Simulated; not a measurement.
# Cd4, PBE: a self-consistent calculation at fixed positions

Program: an electronic-structure code (development build), plane waves with its own PAW datasets. The cell is strained, with displaced atoms. It was generated, and needn't be a real material.

## Input

Lengths are in Å, energies in eV and positions fractional. Keys for the starting density, mixing and convergence are left out.

```yaml
crystal:
  lattice:
    - [4.535515, -2.587626, -0.013271]
    - [1.513341, 2.59024, 0.046729]
    - [3.055976, 0.084849, 5.643087]
  atoms:
    - { symbol: Cd, position: [0.180633, 0.879227, 0.253796] }
    - { symbol: Cd, position: [0.715382, 0.351393, 0.257798] }
    - { symbol: Cd, position: [0.258115, 0.659773, 0.74612] }
    - { symbol: Cd, position: [0.857323, 0.144148, 0.711658] }
kpoints:
  mp_grid: { grid: [4, 6, 3], shift: [0.5, 0.0, 0.0] }
magnetization:
  spin_polarized: false
scf:
  occupations: { method: fermi_dirac }
  lower_state_search: "off"
hamiltonian:
  pseudopotentials: { kind: paw }
  xc: pbe
basis:
  ecutwfc: 420
```

## Result

- Free energy: -33017.1169 eV per cell, -8254.2792 eV per atom (its zero depends on the PAW datasets)
- Energy extrapolated to zero smearing: -33017.0906 eV per cell
- Valence electrons: 80
- k-points at the start of the run: 36
- Spin: not polarised

Electrons near each atom are the smooth valence density's integral over a sphere (radii in Å: Cd 1.40). The spheres may overlap, only waves up to 11 Å⁻¹ are summed, and the values aren't ionic charges.

| Atom | Electrons |
|---|---|
| Cd 1 | 18.76 |
| Cd 2 | 18.75 |
| Cd 3 | 18.81 |
| Cd 4 | 18.82 |

Long-wave Fourier components of the smooth valence density, as its integral over the cell times exp(-iG·r), in electrons:

| h k l | d, Å | Re | Im |
|---|---|---|---|
| 0 0 1 | 5.624 | -5.90 | -0.49 |
| 1 0 0 | 4.746 | 13.1 | -2.47 |
| 1 0 1 | 4.726 | 2.72 | 2.69 |
| 1 0 -1 | 3.053 | -6.25 | -7.32 |
| 1 0 2 | 3.038 | -6.11 | -0.66 |
| 0 1 1 | 2.920 | -4.18 | 1.60 |
| 0 1 0 | 2.875 | 2.76 | -0.77 |
| 0 0 2 | 2.812 | -49.8 | -4.71 |
| 1 1 1 | 2.612 | -19.2 | 0.20 |
| 2 0 1 | 2.611 | -25.3 | 1.77 |
| 1 -1 0 | 2.589 | -24.2 | -1.81 |
| 1 1 2 | 2.392 | -39.3 | -0.94 |
| 1 -1 -1 | 2.378 | 37.1 | -1.37 |
| 0 1 2 | 2.378 | -4.71 | -3.52 |

This state isn't known to be the ground state.
